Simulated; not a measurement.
# Ba3In2Br2O5, r2SCAN: a self-consistent calculation at fixed positions

Program: an electronic-structure code (development build), plane waves with its own PAW datasets. The cell matches entry 2002540 of the Crystallography Open Database, at 1.028 times its volume per atom.

## Input

Lengths are in Å, energies in eV and positions fractional. Keys for the starting density, mixing and convergence are left out.

```yaml
crystal:
  lattice:
    - [0.0, 4.293303, 0.0]
    - [4.293303, 0.0, 0.0]
    - [2.146652, 2.146652, -13.045201]
  atoms:
    - { symbol: Ba, position: [0.5, 0.5, 0.0] }
    - { symbol: Ba, position: [0.3448, 0.3448, 0.3104] }
    - { symbol: Ba, position: [0.6552, 0.6552, 0.6896] }
    - { symbol: In, position: [0.0794, 0.0794, 0.8412] }
    - { symbol: In, position: [0.9206, 0.9206, 0.1588] }
    - { symbol: Br, position: [0.2048, 0.2048, 0.5904] }
    - { symbol: Br, position: [0.7952, 0.7952, 0.4096] }
    - { symbol: O, position: [0.5896, 0.0896, 0.8208] }
    - { symbol: O, position: [0.0896, 0.5896, 0.8208] }
    - { symbol: O, position: [0.4104, 0.9104, 0.1792] }
    - { symbol: O, position: [0.9104, 0.4104, 0.1792] }
    - { symbol: O, position: [0.0, 0.0, 0.0] }
kpoints:
  mp_grid: { grid: [4, 4, 2], shift: [0.5, 0.5, 0.5] }
magnetization:
  spin_polarized: false
scf:
  occupations: { method: methfessel_paxton, width: 0.1871 }
  lower_state_search: "off"
hamiltonian:
  pseudopotentials: { kind: paw }
  xc: r2scan
basis:
  ecutwfc: 500
```

## Result

- Free energy: -37561.5762 eV per cell, -3130.1314 eV per atom (its zero depends on the PAW datasets)
- Energy extrapolated to zero smearing: -37561.5762 eV per cell
- Valence electrons: 100
- k-points at the start of the run: 10
- Spin: not polarised

Electrons near each atom are the smooth valence density's integral over a sphere (radii in Å: Ba 1.40, In 1.40, Br 1.40, O 0.95). The spheres may overlap, only waves up to 11 Å⁻¹ are summed, and the values aren't ionic charges.

| Atom | Electrons |
|---|---|
| Ba 1 | 7.30 |
| Ba 2 | 7.38 |
| Ba 3 | 7.38 |
| In 4 | 11.61 |
| In 5 | 11.61 |
| Br 6 | 6.16 |
| Br 7 | 6.16 |
| O 8 | 5.67 |
| O 9 | 5.67 |
| O 10 | 5.67 |
| O 11 | 5.67 |
| O 12 | 5.71 |

Long-wave Fourier components of the smooth valence density, as its integral over the cell times exp(-iG·r), in electrons:

| h k l | d, Å | Re | Im |
|---|---|---|---|
| 0 0 1 | 13.045 | 20.9 | 0.00 |
| 0 0 2 | 6.523 | -16.6 | 0.00 |
| 0 0 3 | 4.348 | -17.4 | 0.00 |
| 0 1 0 | 4.236 | 12.8 | 0.00 |
| 0 1 1 | 4.236 | 12.8 | 0.00 |
| 1 0 0 | 4.236 | 12.8 | 0.00 |
| 1 0 1 | 4.236 | 12.8 | 0.00 |
| 0 1 2 | 3.850 | 5.07 | 0.00 |
| 0 1 -1 | 3.850 | 5.07 | 0.00 |
| 1 0 2 | 3.850 | 5.07 | 0.00 |
| 1 0 -1 | 3.850 | 5.07 | 0.00 |
| 0 1 3 | 3.315 | -6.54 | 0.00 |
| 0 1 -2 | 3.315 | -6.54 | 0.00 |
| 1 0 3 | 3.315 | -6.54 | 0.00 |

This state isn't known to be the ground state.
